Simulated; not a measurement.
# PtLa2Si4Al6, PBE: a self-consistent calculation at fixed positions

Program: an electronic-structure code (development build), plane waves with its own PAW datasets. The cell is a known structure type with other elements put in, at an estimated volume. It was generated, and needn't be a real material.

## Input

Lengths are in Å, energies in eV and positions fractional. Keys for the starting density, mixing and convergence are left out.

```yaml
crystal:
  lattice:
    - [4.15917, 0.0, 0.0]
    - [-2.079585, 3.601951, 0.0]
    - [-2.079585, 1.20065, 17.015959]
  atoms:
    - { symbol: Pt, position: [0.0, 0.0, 0.0] }
    - { symbol: La, position: [0.43357, 0.56643, 0.30081] }
    - { symbol: La, position: [0.56643, 0.43357, 0.69919] }
    - { symbol: Si, position: [0.13491, 0.86509, 0.40473] }
    - { symbol: Si, position: [0.86509, 0.13491, 0.59527] }
    - { symbol: Al, position: [0.68206, 0.31794, 0.04608] }
    - { symbol: Al, position: [0.31794, 0.68206, 0.95392] }
    - { symbol: Al, position: [0.81494, 0.18506, 0.44472] }
    - { symbol: Al, position: [0.18506, 0.81494, 0.55528] }
    - { symbol: Si, position: [0.73371, 0.26629, 0.20103] }
    - { symbol: Si, position: [0.26629, 0.73371, 0.79897] }
    - { symbol: Al, position: [0.04996, 0.95004, 0.14988] }
    - { symbol: Al, position: [0.95004, 0.04996, 0.85012] }
kpoints:
  mp_grid: { grid: [5, 5, 1], shift: [0.5, 0.5, 0.5] }
magnetization:
  spin_polarized: false
scf:
  occupations: { method: fermi_dirac, width: 0.1054 }
  lower_state_search: "off"
hamiltonian:
  pseudopotentials: { kind: paw }
  xc: pbe
basis:
  ecutwfc: 420
```

## Result

- Free energy: -30798.2160 eV per cell, -2369.0935 eV per atom (its zero depends on the PAW datasets)
- Energy extrapolated to zero smearing: -30798.1477 eV per cell
- Valence electrons: 74
- k-points at the start of the run: 9
- Spin: not polarised

Electrons near each atom are the smooth valence density's integral over a sphere (radii in Å: Pt 1.40, La 1.40, Si 1.40, Al 1.40). The spheres may overlap, only waves up to 11 Å⁻¹ are summed, and the values aren't ionic charges.

| Atom | Electrons |
|---|---|
| Pt 1 | 17.39 |
| La 2 | 8.34 |
| La 3 | 8.34 |
| Si 4 | 3.58 |
| Si 5 | 3.58 |
| Al 6 | 2.34 |
| Al 7 | 2.34 |
| Al 8 | 2.21 |
| Al 9 | 2.21 |
| Si 10 | 3.52 |
| Si 11 | 3.52 |
| Al 12 | 2.18 |
| Al 13 | 2.18 |

Long-wave Fourier components of the smooth valence density, as its integral over the cell times exp(-iG·r), in electrons:

| h k l | d, Å | Re | Im |
|---|---|---|---|
| 0 0 1 | 17.016 | 10.5 | 0.00 |
| 0 0 2 | 8.508 | 4.83 | 0.00 |
| 0 0 3 | 5.672 | 22.3 | 0.00 |
| 0 0 4 | 4.254 | 15.3 | 0.00 |
| 0 1 0 | 3.593 | 6.61 | 0.00 |
| 1 0 0 | 3.593 | 6.61 | 0.00 |
| 1 -1 -1 | 3.593 | 6.59 | 0.00 |
| 1 0 -1 | 3.567 | 14.8 | 0.00 |
| 0 1 1 | 3.567 | 14.8 | 0.00 |
| 1 -1 0 | 3.567 | 14.8 | 0.00 |
| 0 1 -1 | 3.466 | 11.3 | 0.00 |
| 1 0 1 | 3.466 | 11.3 | 0.00 |
| 1 -1 -2 | 3.466 | 11.3 | 0.00 |
| 0 0 5 | 3.403 | 8.88 | 0.00 |

This state isn't known to be the ground state.
